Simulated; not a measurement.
# Lu2H4, PBE: a self-consistent calculation at fixed positions

Program: an electronic-structure code (development build), plane waves with its own PAW datasets. The cell is strained, with displaced atoms. It was generated, and needn't be a real material.

## Input

Lengths are in Å, energies in eV and positions fractional. Keys for the starting density, mixing and convergence are left out.

```yaml
crystal:
  lattice:
    - [-2.464962, 0.059312, 2.537689]
    - [2.355001, -0.03196, 2.427728]
    - [-0.091272, 4.952227, 0.027351]
  atoms:
    - { symbol: Lu, position: [0.03891, 0.968594, 0.986026] }
    - { symbol: Lu, position: [0.490828, 0.485534, 0.493075] }
    - { symbol: H, position: [0.988681, 0.540407, 0.244908] }
    - { symbol: H, position: [0.490247, 0.024786, 0.762527] }
    - { symbol: H, position: [0.972354, 0.534547, 0.748211] }
    - { symbol: H, position: [0.476258, 0.01168, 0.254153] }
kpoints:
  mp_grid: { grid: [5, 5, 4], shift: [0.5, 0.0, 0.0] }
magnetization:
  spin_polarized: false
scf:
  occupations: { method: fermi_dirac }
  lower_state_search: "off"
hamiltonian:
  pseudopotentials: { kind: paw }
  xc: pbe
basis:
  ecutwfc: 420
```

## Result

- Free energy: -29531.6500 eV per cell, -4921.9417 eV per atom (its zero depends on the PAW datasets)
- Energy extrapolated to zero smearing: -29531.6338 eV per cell
- Valence electrons: 54
- k-points at the start of the run: 51
- Spin: not polarised

Electrons near each atom are the smooth valence density's integral over a sphere (radii in Å: Lu 1.40, H 0.66). The spheres may overlap, only waves up to 11 Å⁻¹ are summed, and the values aren't ionic charges.

| Atom | Electrons |
|---|---|
| Lu 1 | 23.13 |
| Lu 2 | 23.05 |
| H 3 | 0.73 |
| H 4 | 0.74 |
| H 5 | 0.74 |
| H 6 | 0.73 |

Long-wave Fourier components of the smooth valence density, as its integral over the cell times exp(-iG·r), in electrons:

| h k l | d, Å | Re | Im |
|---|---|---|---|
| 0 0 1 | 4.949 | 0.01 | 0.94 |
| 1 0 0 | 3.535 | -0.53 | -5.64 |
| 0 1 0 | 3.380 | -0.24 | 2.14 |
| 1 0 1 | 2.924 | 33.4 | -0.94 |
| 1 0 -1 | 2.831 | 32.3 | -5.16 |
| 0 1 -1 | 2.817 | 32.8 | 2.60 |
| 0 1 1 | 2.767 | 31.9 | 6.75 |
| 1 1 0 | 2.481 | 27.7 | 1.69 |
| 0 0 2 | 2.475 | 27.5 | 4.05 |
| 1 -1 0 | 2.407 | 25.9 | -7.59 |
| 1 1 1 | 2.227 | 0.18 | -2.09 |
| 1 1 -1 | 2.209 | -0.08 | -3.28 |
| 1 -1 1 | 2.197 | -0.84 | -4.90 |
| 1 -1 -1 | 2.134 | -1.85 | -5.74 |

This state isn't known to be the ground state.
